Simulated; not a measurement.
# Al4P4, r2SCAN: a self-consistent calculation at fixed positions

Program: an electronic-structure code (development build), plane waves with its own PAW datasets. The cell is strained, with displaced atoms. It was generated, and needn't be a real material.

## Input

Lengths are in Å, energies in eV and positions fractional. Keys for the starting density, mixing and convergence are left out.

```yaml
crystal:
  lattice:
    - [-2.751757, -0.000922, 2.751843]
    - [2.756299, -5.502079, 2.758229]
    - [2.751311, 5.495248, 2.749554]
  atoms:
    - { symbol: Al, position: [0.978941, 0.018272, 0.996357] }
    - { symbol: Al, position: [0.998522, 0.511405, 0.519637] }
    - { symbol: Al, position: [0.497288, 0.968452, 0.514398] }
    - { symbol: Al, position: [0.417309, 0.514315, 0.00958] }
    - { symbol: P, position: [0.008282, 0.128165, 0.372535] }
    - { symbol: P, position: [0.992308, 0.594641, 0.874462] }
    - { symbol: P, position: [0.470761, 0.116872, 0.875391] }
    - { symbol: P, position: [0.512559, 0.618176, 0.366644] }
kpoints:
  mp_grid: { grid: [5, 3, 3], shift: [0.5, 0.0, 0.5] }
magnetization:
  spin_polarized: false
scf:
  occupations: { method: gaussian, width: 0.0298 }
  lower_state_search: "off"
hamiltonian:
  pseudopotentials: { kind: paw }
  xc: r2scan
basis:
  ecutwfc: 500
```

## Result

- Free energy: -5202.5599 eV per cell, -650.3200 eV per atom (its zero depends on the PAW datasets)
- Energy extrapolated to zero smearing: -5202.5599 eV per cell
- Valence electrons: 32
- k-points at the start of the run: 23
- Spin: not polarised

Electrons near each atom are the smooth valence density's integral over a sphere (radii in Å: Al 1.40, P 1.39). The spheres may overlap, only waves up to 11 Å⁻¹ are summed, and the values aren't ionic charges.

| Atom | Electrons |
|---|---|
| Al 1 | 2.24 |
| Al 2 | 2.26 |
| Al 3 | 2.26 |
| Al 4 | 2.46 |
| P 5 | 4.60 |
| P 6 | 4.87 |
| P 7 | 4.83 |
| P 8 | 4.84 |

Long-wave Fourier components of the smooth valence density, as the integral over the cell of the density times exp(-iG·r), in electrons:

| h k l | d, Å | Re | Im |
|---|---|---|---|
| 0 1 0 | 6.362 | -0.50 | -0.20 |
| 0 0 1 | 6.351 | 0.17 | 0.13 |
| 0 1 -1 | 5.499 | -0.36 | -0.53 |
| 0 1 1 | 3.894 | 0.05 | -0.39 |
| 1 0 0 | 3.892 | 0.14 | -0.74 |
| 1 1 0 | 3.320 | -0.93 | -0.80 |
| 1 -1 0 | 3.319 | -0.01 | 0.41 |
| 0 2 -1 | 3.319 | 1.00 | -1.26 |
| 1 0 -1 | 3.319 | -0.21 | -0.68 |
| 1 0 1 | 3.318 | 0.38 | -0.34 |
| 0 1 -2 | 3.315 | -0.22 | 0.20 |
| 0 2 0 | 3.181 | 3.38 | -8.37 |
| 1 1 -1 | 3.177 | 1.63 | 8.79 |
| 1 -1 1 | 3.176 | 1.97 | -8.18 |

This state isn't known to be the ground state.
